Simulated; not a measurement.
# CrO2Pd, PBE +U with spin-orbit coupling: a self-consistent calculation at fixed positions

Program: an electronic-structure code (development build), plane waves with its own PAW datasets. The cell is a known structure type with other elements put in, at an estimated volume. It was generated, and needn't be a real material.

## Input

Lengths are in Å, energies in eV and positions fractional. Keys for the starting density, mixing and convergence are left out.

```yaml
crystal:
  lattice:
    - [2.83217374, 0.0, 0.0]
    - [-1.41608687, 2.45273751, 0.0]
    - [0.0, -1.6351557, 5.85410712]
  atoms:
    - { symbol: Cr, position: [0.5, 0.0, 0.5], spin: 3, spin_axis: [0.0, -0.26902, 0.96313] }
    - { symbol: O, position: [0.1119, 0.2238, 0.3357] }
    - { symbol: O, position: [0.8881, 0.7762, 0.6643] }
    - { symbol: Pd, position: [0.0, 0.0, 0.0], spin: 1, spin_axis: [0.0, -0.26902, 0.96313] }
kpoints:
  mp_grid: { grid: [7, 7, 3], shift: [0.0, 0.5, 0.0] }
magnetization:
  noncollinear: true
  spin_orbit: true
scf:
  occupations: { method: fermi_dirac }
hamiltonian:
  pseudopotentials: { kind: paw_fr }
  xc: pbe
  hubbard:
    projectors: all-electron-ortho-atomic
    sites:
      - { species: Cr, l: d, u_eff: 2.37 }
      - { species: Pd, l: d, u_eff: 1.04 }
basis:
  ecutwfc: 420
```

## Result

- Free energy: -11485.8379 eV per cell, -2871.4595 eV per atom (its zero depends on the PAW datasets)
- Energy extrapolated to zero smearing: -11485.8312 eV per cell
- Valence electrons: 44
- k-points at the start of the run: 44
- Spin: spinor wavefunctions
- Total spin moment of the cell: about (0.0, -0.8, 2.9) μB

Electrons near each atom are the smooth valence density's integral over a sphere (radii in Å: Cr 1.40, O 0.95, Pd 1.40). The spheres may overlap, only waves up to 11 Å⁻¹ are summed, and the values aren't ionic charges. The spin moments are the program's own, under a smooth weight round each atom that overlaps its neighbours', so an atom can show some of a neighbour's spin and they needn't add up to the total.

| Atom | Electrons | Spin moment (x, y, z), μB |
|---|---|---|
| Cr 1 | 15.04 | 0.00, -0.69, 2.48 |
| O 2 | 5.89 | 0.00, -0.14, 0.50 |
| O 3 | 5.89 | 0.00, -0.14, 0.50 |
| Pd 4 | 17.55 | 0.00, -0.01, 0.05 |

Eigenvalues of the Hubbard occupation matrices (spin and orbital together):

- Cr 1 3d: 0.10 0.11 0.11 0.27 0.27 0.35 0.35 0.97 0.97 0.97
- Pd 4 4d: 0.62 0.65 0.96 0.96 0.97 0.98 0.99 0.99 0.99 0.99

Long-wave Fourier components of the smooth valence density, as its integral over the cell times exp(-iG·r), in electrons:

| h k l | d, Å | Re | Im |
|---|---|---|---|
| 0 0 1 | 5.854 | -2.11 | 0.00 |
| 0 0 2 | 2.927 | 16.5 | 0.00 |
| 0 1 -1 | 2.429 | 7.22 | 0.00 |
| 1 0 0 | 2.429 | 7.24 | 0.00 |
| 1 -1 0 | 2.429 | 7.24 | 0.00 |
| 0 1 0 | 2.362 | 18.2 | 0.00 |
| 1 0 -1 | 2.362 | 18.2 | 0.00 |
| 1 -1 1 | 2.362 | 18.2 | 0.00 |
| 0 1 -2 | 2.141 | 8.98 | 0.00 |
| 1 0 1 | 2.141 | 9.00 | 0.00 |
| 1 -1 -1 | 2.141 | 9.00 | 0.00 |
| 0 1 1 | 2.011 | -4.93 | 0.00 |
| 1 0 -2 | 2.011 | -4.91 | 0.00 |
| 1 -1 2 | 2.011 | -4.91 | 0.00 |

This state isn't known to be the ground state.
